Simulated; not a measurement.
# Cu3SbS4, BLYP: a self-consistent calculation at fixed positions

Program: an electronic-structure code (development build), plane waves with its own PAW datasets. The cell is a known structure type with other elements put in, at an estimated volume. It was generated, and needn't be a real material.

## Input

Lengths are in Å, energies in eV and positions fractional. Keys for the starting density, mixing and convergence are left out.

```yaml
crystal:
  lattice:
    - [0.0, 5.506346, 0.0]
    - [5.506346, 0.0, 0.0]
    - [2.753173, 2.753173, -5.486016]
  atoms:
    - { symbol: Cu, position: [0.5, 0.5, 0.0] }
    - { symbol: Sb, position: [0.0, 0.0, 0.0] }
    - { symbol: S, position: [0.61081, 0.61081, 0.26258] }
    - { symbol: S, position: [0.38919, 0.87339, 0.73742] }
    - { symbol: S, position: [0.12661, 0.12661, 0.26258] }
    - { symbol: S, position: [0.87339, 0.38919, 0.73742] }
    - { symbol: Cu, position: [0.75, 0.25, 0.5] }
    - { symbol: Cu, position: [0.25, 0.75, 0.5] }
kpoints:
  mp_grid: { grid: [4, 4, 4], shift: [0.0, 0.0, 0.5] }
magnetization:
  spin_polarized: false
scf:
  occupations: { method: fermi_dirac }
  lower_state_search: "off"
hamiltonian:
  pseudopotentials: { kind: paw }
  xc: blyp
total_charge: 1
basis:
  ecutwfc: 420
```

## Result

- Free energy: -30040.3816 eV per cell, -3755.0477 eV per atom (its zero depends on the PAW datasets)
- Energy extrapolated to zero smearing: -30040.3116 eV per cell
- Valence electrons: 95
- k-points at the start of the run: 11
- Spin: not polarised

Electrons near each atom are the smooth valence density's integral over a sphere (radii in Å: Cu 1.40, Sb 1.40, S 1.32). The spheres may overlap, only waves up to 11 Å⁻¹ are summed, and the values aren't ionic charges.

| Atom | Electrons |
|---|---|
| Cu 1 | 18.47 |
| Sb 2 | 13.04 |
| S 3 | 5.31 |
| S 4 | 5.31 |
| S 5 | 5.31 |
| S 6 | 5.31 |
| Cu 7 | 18.55 |
| Cu 8 | 18.55 |

Long-wave Fourier components of the smooth valence density, as its integral over the cell times exp(-iG·r), in electrons:

| h k l | d, Å | Re | Im |
|---|---|---|---|
| 0 0 1 | 5.486 | -6.52 | 0.00 |
| 0 1 0 | 4.921 | -5.82 | 0.00 |
| 0 1 1 | 4.921 | -5.82 | 0.00 |
| 1 0 0 | 4.921 | -5.82 | 0.00 |
| 1 0 1 | 4.921 | -5.82 | 0.00 |
| 1 1 1 | 3.894 | -5.59 | 0.00 |
| 1 -1 0 | 3.894 | -5.59 | 0.00 |
| 1 1 0 | 3.175 | 53.9 | -11.4 |
| 1 1 2 | 3.175 | 53.9 | 11.4 |
| 1 -1 1 | 3.175 | 53.9 | -11.4 |
| 1 -1 -1 | 3.175 | 53.9 | 11.4 |
| 0 1 2 | 3.047 | -5.43 | 0.00 |
| 0 1 -1 | 3.047 | -5.43 | 0.00 |
| 1 0 2 | 3.047 | -5.43 | 0.00 |

This state isn't known to be the ground state.
